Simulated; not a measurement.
# Tm2H6, PBE +U: a self-consistent calculation at fixed positions

Program: an electronic-structure code (development build), plane waves with its own PAW datasets. The cell is a known structure type with other elements put in, at an estimated volume. It was generated, and needn't be a real material.

## Input

Lengths are in Å, energies in eV and positions fractional. Keys for the starting density, mixing and convergence are left out.

```yaml
crystal:
  lattice:
    - [4.15880019, 0.0, 0.0]
    - [0.0, 4.15880019, 0.0]
    - [0.0, 0.0, 4.15880019]
  atoms:
    - { symbol: Tm, position: [0.0, 0.0, 0.0], spin: 2.0 }
    - { symbol: Tm, position: [0.5, 0.5, 0.5], spin: -2.0 }
    - { symbol: H, position: [0.25, 0.0, 0.5] }
    - { symbol: H, position: [0.5, 0.75, 0.0] }
    - { symbol: H, position: [0.75, 0.0, 0.5] }
    - { symbol: H, position: [0.5, 0.25, 0.0] }
    - { symbol: H, position: [0.0, 0.5, 0.75] }
    - { symbol: H, position: [0.0, 0.5, 0.25] }
kpoints:
  mp_grid: { grid: [4, 4, 4], shift: [0.5, 0.5, 0.5] }
magnetization:
  spin_polarized: true
scf:
  occupations: { method: cold, width: 0.0148 }
hamiltonian:
  pseudopotentials: { kind: paw }
  xc: pbe
  hubbard:
    projectors: all-electron-ortho-atomic
    sites: [{ species: Tm, l: f, u_eff: 3.83 }]
basis:
  ecutwfc: 420
```

## Result

- Free energy: -25920.2202 eV per cell, -3240.0275 eV per atom (its zero depends on the PAW datasets)
- Energy extrapolated to zero smearing: -25920.2202 eV per cell
- Valence electrons: 52
- k-points at the start of the run: 32 (the crystal's symmetry wasn't imposed)
- Spin: collinear
- Total spin moment of the cell: about 0.0 μB

Electrons near each atom are the smooth valence density's integral over a sphere (radii in Å: Tm 1.40, H 0.66). The spheres may overlap, only waves up to 11 Å⁻¹ are summed, and the values aren't ionic charges. The spin moments are the program's own, from other spheres that don't overlap.

| Atom | Electrons | Spin moment, μB |
|---|---|---|
| Tm 1 | 20.66 | 1.87 |
| Tm 2 | 20.66 | -1.87 |
| H 3 | 0.67 | 0.00 |
| H 4 | 0.67 | -0.01 |
| H 5 | 0.67 | 0.00 |
| H 6 | 0.67 | -0.01 |
| H 7 | 0.67 | 0.01 |
| H 8 | 0.67 | 0.01 |

Long-wave Fourier components of the smooth valence density, as its integral over the cell times exp(-iG·r), in electrons:

| h k l | d, Å | Re | Im |
|---|---|---|---|
| 0 1 1 | 2.941 | 29.3 | 0.00 |
| 0 1 -1 | 2.941 | 29.3 | 0.00 |
| 1 0 1 | 2.941 | 29.3 | 0.00 |
| 1 0 -1 | 2.941 | 29.3 | 0.00 |
| 1 1 0 | 2.941 | 29.3 | 0.00 |
| 1 -1 0 | 2.941 | 29.3 | 0.00 |
| 0 0 2 | 2.079 | 24.9 | 0.00 |
| 0 2 0 | 2.079 | 24.9 | 0.00 |
| 2 0 0 | 2.079 | 24.8 | 0.00 |
| 0 1 2 | 1.860 | 1.63 | 0.00 |
| 0 1 -2 | 1.860 | 1.63 | 0.00 |
| 0 2 1 | 1.860 | -1.63 | 0.00 |
| 0 2 -1 | 1.860 | -1.63 | 0.00 |
| 1 0 2 | 1.860 | -1.63 | 0.00 |

This state isn't known to be the ground state. An open f shell has many self-consistent states, and a run often ends in a higher one.
